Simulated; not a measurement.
# Si2Ru2Al2, a composed functional: a self-consistent calculation at fixed positions

Program: an electronic-structure code (development build), plane waves with its own PAW datasets. The cell is a known structure type with other elements put in, then strained and with its atoms displaced. It was generated, and needn't be a real material.

## Input

Lengths are in Å, energies in eV and positions fractional. Keys for the starting density, mixing and convergence are left out.

```yaml
crystal:
  lattice:
    - [3.769181, -0.006151, -0.023424]
    - [-0.006151, 3.83061, -0.070551]
    - [-0.03744, -0.112767, 6.045781]
  atoms:
    - { symbol: Si, position: [0.255492, 0.258016, 0.17752] }
    - { symbol: Si, position: [0.767437, 0.811148, 0.829283] }
    - { symbol: Ru, position: [0.776522, 0.259954, 0.026141] }
    - { symbol: Ru, position: [0.214373, 0.808175, 0.997266] }
    - { symbol: Al, position: [0.224911, 0.189888, 0.686398] }
    - { symbol: Al, position: [0.659045, 0.708637, 0.307074] }
kpoints:
  mp_grid: { grid: [5, 5, 3], shift: [0.5, 0.0, 0.5] }
magnetization:
  spin_polarized: false
scf:
  occupations: { method: fermi_dirac }
  lower_state_search: "off"
hamiltonian:
  pseudopotentials: { kind: paw }
  xc: { exchange: r2scan, correlation: pbe }
basis:
  ecutwfc: 500
```

## Result

- Free energy: -14134.3917 eV per cell, -2355.7320 eV per atom (its zero depends on the PAW datasets)
- Energy extrapolated to zero smearing: -14134.3678 eV per cell
- Valence electrons: 46
- k-points at the start of the run: 38
- Spin: not polarised

Electrons near each atom are the smooth valence density's integral over a sphere (radii in Å: Si 1.40, Ru 1.40, Al 1.40). The spheres may overlap, only waves up to 11 Å⁻¹ are summed, and the values aren't ionic charges.

| Atom | Electrons |
|---|---|
| Si 1 | 5.51 |
| Si 2 | 5.32 |
| Ru 3 | 16.58 |
| Ru 4 | 16.63 |
| Al 5 | 2.14 |
| Al 6 | 2.25 |

Long-wave Fourier components of the smooth valence density, as its integral over the cell times exp(-iG·r), in electrons:

| h k l | d, Å | Re | Im |
|---|---|---|---|
| 0 0 1 | 6.042 | 29.1 | -2.16 |
| 0 1 0 | 3.829 | 4.26 | -0.86 |
| 1 0 0 | 3.769 | 4.25 | -0.04 |
| 0 1 -1 | 3.290 | 6.54 | -1.69 |
| 1 0 -1 | 3.216 | 3.64 | -0.30 |
| 0 1 1 | 3.181 | 0.21 | 0.58 |
| 1 0 1 | 3.180 | 4.74 | 0.44 |
| 0 0 2 | 3.021 | 17.1 | -2.83 |
| 1 -1 0 | 2.691 | -14.1 | -3.76 |
| 1 1 0 | 2.681 | 15.5 | -3.13 |
| 1 1 -1 | 2.483 | 15.7 | -1.73 |
| 1 -1 1 | 2.474 | -13.7 | -2.43 |
| 1 -1 -1 | 2.442 | -13.9 | -4.66 |
| 1 1 1 | 2.420 | 14.2 | -3.77 |

This state isn't known to be the ground state.
